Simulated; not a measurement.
# MgO, r2SCAN: a self-consistent calculation at fixed positions

Program: an electronic-structure code (development build), plane waves with its own PAW datasets. The cell matches entry 1000053 of the Crystallography Open Database, at 1.025 times its volume per atom.

## Input

Lengths are in Å, energies in eV and positions fractional. Keys for the starting density, mixing and convergence are left out.

```yaml
crystal:
  lattice:
    - [0.0, 2.125755, 2.125755]
    - [2.125755, 0.0, 2.125755]
    - [2.125755, 2.125755, 0.0]
  atoms:
    - { symbol: Mg, position: [0.0, 0.0, 0.0] }
    - { symbol: O, position: [0.5, 0.5, 0.5] }
kpoints:
  mp_grid: { grid: [7, 7, 7], shift: [0.0, 0.0, 0.0] }
magnetization:
  spin_polarized: false
scf:
  occupations: { method: fermi_dirac }
  lower_state_search: "off"
hamiltonian:
  pseudopotentials: { kind: paw }
  xc: r2scan
basis:
  ecutwfc: 500
```

## Result

- Free energy: -2498.3244 eV per cell, -1249.1622 eV per atom (its zero depends on the PAW datasets)
- Energy extrapolated to zero smearing: -2498.3244 eV per cell
- Valence electrons: 16
- k-points at the start of the run: 20
- Spin: not polarised

Electrons near each atom are the smooth valence density's integral over a sphere (radii in Å: Mg 1.40, O 0.95). The spheres may overlap, only waves up to 11 Å⁻¹ are summed, and the values aren't ionic charges.

| Atom | Electrons |
|---|---|
| Mg 1 | 9.59 |
| O 2 | 5.81 |

Long-wave Fourier components of the smooth valence density, as its integral over the cell times exp(-iG·r), in electrons:

| h k l | d, Å | Re | Im |
|---|---|---|---|
| 0 0 1 | 2.455 | 2.56 | 0.00 |
| 0 1 0 | 2.455 | 2.56 | 0.00 |
| 1 0 0 | 2.455 | 2.56 | 0.00 |
| 1 1 1 | 2.455 | 2.56 | 0.00 |
| 0 1 1 | 2.126 | 9.34 | 0.00 |
| 1 0 1 | 2.126 | 9.34 | 0.00 |
| 1 1 0 | 2.126 | 9.34 | 0.00 |
| 0 1 -1 | 1.503 | 6.36 | 0.00 |
| 1 0 -1 | 1.503 | 6.36 | 0.00 |
| 1 1 2 | 1.503 | 6.36 | 0.00 |
| 1 -1 0 | 1.503 | 6.36 | 0.00 |
| 1 2 1 | 1.503 | 6.36 | 0.00 |
| 2 1 1 | 1.503 | 6.36 | 0.00 |
| 0 1 2 | 1.282 | 2.64 | 0.00 |

This state isn't known to be the ground state.
